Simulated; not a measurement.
# O2TeGd2GaSe2, r2SCAN: a self-consistent calculation at fixed positions

Program: an electronic-structure code (development build), plane waves with its own PAW datasets. The cell is a stack of two films. It was generated, and needn't be a real material.

## Input

Lengths are in Å, energies in eV and positions fractional. Keys for the starting density, mixing and convergence are left out.

```yaml
crystal:
  lattice:
    - [6.321263, 0.086287, -0.043873]
    - [0.51564, -3.767581, -0.039519]
    - [-0.054586, 0.075774, 7.970507]
  atoms:
    - { symbol: O, position: [0.3108, 0.61353, 0.058928] }
    - { symbol: O, position: [0.378152, 0.155403, 0.346574] }
    - { symbol: Te, position: [0.924094, 0.870245, 0.45548] }
    - { symbol: Gd, position: [0.147612, 0.226264, 0.132998], spin: 7.0 }
    - { symbol: Gd, position: [0.543121, 0.545623, 0.262844], spin: 7.0 }
    - { symbol: Ga, position: [0.480609, 0.587492, 0.857723] }
    - { symbol: Se, position: [0.71215, 0.575448, 0.622078] }
    - { symbol: Se, position: [0.18846, 0.071475, 0.748207] }
kpoints:
  mp_grid: { grid: [3, 5, 3], shift: [0.5, 0.0, 0.5] }
magnetization:
  spin_polarized: true
scf:
  occupations: { method: fermi_dirac }
hamiltonian:
  pseudopotentials: { kind: paw }
  xc: r2scan
basis:
  ecutwfc: 500
```

## Result

- Free energy: -41575.6634 eV per cell, -5196.9579 eV per atom (its zero depends on the PAW datasets)
- Energy extrapolated to zero smearing: -41575.5978 eV per cell
- Valence electrons: 109
- k-points at the start of the run: 23
- Spin: collinear
- Total spin moment of the cell: about 14.3 μB

Electrons near each atom are the smooth valence density's integral over a sphere (radii in Å: O 0.95, Te 1.40, Gd 1.40, Ga 1.40, Se 1.40). The spheres may overlap, only waves up to 11 Å⁻¹ are summed, and the values aren't ionic charges. The spin moments are the program's own, from other spheres that don't overlap.

| Atom | Electrons | Spin moment, μB |
|---|---|---|
| O 1 | 5.87 | -0.02 |
| O 2 | 5.71 | -0.05 |
| Te 3 | 14.23 | -0.01 |
| Gd 4 | 15.94 | 6.71 |
| Gd 5 | 15.95 | 6.74 |
| Ga 6 | 12.08 | 0.00 |
| Se 7 | 15.25 | 0.01 |
| Se 8 | 14.93 | 0.03 |

Long-wave Fourier components of the smooth valence density, as its integral over the cell times exp(-iG·r), in electrons:

| h k l | d, Å | Re | Im |
|---|---|---|---|
| 0 0 1 | 7.969 | -5.88 | -4.08 |
| 1 0 0 | 6.274 | -9.04 | -11.9 |
| 1 0 -1 | 4.957 | -4.96 | -28.8 |
| 1 0 1 | 4.903 | -11.7 | -23.7 |
| 0 0 2 | 3.984 | -16.6 | -5.72 |
| 0 1 0 | 3.774 | -11.7 | 3.92 |
| 0 1 -1 | 3.436 | 0.28 | -14.4 |
| 1 1 0 | 3.423 | 9.27 | -28.3 |
| 0 1 1 | 3.386 | -15.2 | -6.61 |
| 1 0 -2 | 3.381 | 15.2 | 23.5 |
| 1 0 2 | 3.347 | 15.3 | -0.98 |
| 1 1 -1 | 3.173 | -9.38 | -8.83 |
| 2 0 0 | 3.137 | -0.54 | -10.9 |
| 1 1 1 | 3.119 | 19.9 | -4.63 |

This state isn't known to be the ground state.
